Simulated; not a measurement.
# SnAlLaCd2, r2SCAN: a self-consistent calculation at fixed positions

Program: an electronic-structure code (development build), plane waves with its own PAW datasets. The cell is a crystal's, with a point defect. It was generated, and needn't be a real material.

## Input

Lengths are in Å, energies in eV and positions fractional. Keys for the starting density, mixing and convergence are left out.

```yaml
crystal:
  lattice:
    - [-0.000506, 4.629204, 0.030252]
    - [4.663125, -0.000506, 0.020486]
    - [2.305021, 2.275529, -5.929804]
  atoms:
    - { symbol: Sn, position: [0.761552, 0.286338, 0.506962] }
    - { symbol: Al, position: [0.239438, 0.770301, 0.482866] }
    - { symbol: La, position: [0.004301, 0.026134, 0.997118] }
    - { symbol: Cd, position: [0.418688, 0.347105, 0.244106] }
    - { symbol: Cd, position: [0.622107, 0.594189, 0.758036] }
kpoints:
  mp_grid: { grid: [4, 4, 3], shift: [0.0, 0.0, 0.5] }
magnetization:
  spin_polarized: false
scf:
  occupations: { method: fermi_dirac }
  lower_state_search: "off"
hamiltonian:
  pseudopotentials: { kind: paw }
  xc: r2scan
basis:
  ecutwfc: 500
```

## Result

- Free energy: -29381.1340 eV per cell, -5876.2268 eV per atom (its zero depends on the PAW datasets)
- Energy extrapolated to zero smearing: -29381.1138 eV per cell
- Valence electrons: 68
- k-points at the start of the run: 26
- Spin: not polarised

Electrons near each atom are the smooth valence density's integral over a sphere (radii in Å: Sn 1.40, Al 1.40, La 1.40, Cd 1.40). The spheres may overlap, only waves up to 11 Å⁻¹ are summed, and the values aren't ionic charges.

| Atom | Electrons |
|---|---|
| Sn 1 | 12.39 |
| Al 2 | 1.94 |
| La 3 | 8.08 |
| Cd 4 | 18.94 |
| Cd 5 | 18.95 |

Long-wave Fourier components of the smooth valence density, as its integral over the cell times exp(-iG·r), in electrons:

| h k l | d, Å | Re | Im |
|---|---|---|---|
| 0 0 1 | 5.955 | -4.23 | 0.44 |
| 0 1 0 | 4.355 | -18.8 | -14.2 |
| 1 0 0 | 4.334 | -18.8 | 12.3 |
| 0 1 1 | 4.329 | -14.4 | 3.58 |
| 1 0 1 | 4.296 | -15.5 | -6.33 |
| 1 -1 0 | 3.286 | 21.9 | -9.60 |
| 1 1 1 | 3.285 | 23.7 | 3.60 |
| 0 1 -1 | 3.036 | 23.1 | 10.4 |
| 1 0 -1 | 3.033 | 18.8 | -9.81 |
| 0 1 2 | 3.010 | 18.6 | -4.87 |
| 1 0 2 | 2.994 | 25.2 | 4.86 |
| 0 0 2 | 2.977 | -14.4 | -0.11 |
| 1 1 0 | 2.895 | 15.6 | -2.83 |
| 1 -1 -1 | 2.881 | 16.2 | 0.60 |

This state isn't known to be the ground state.
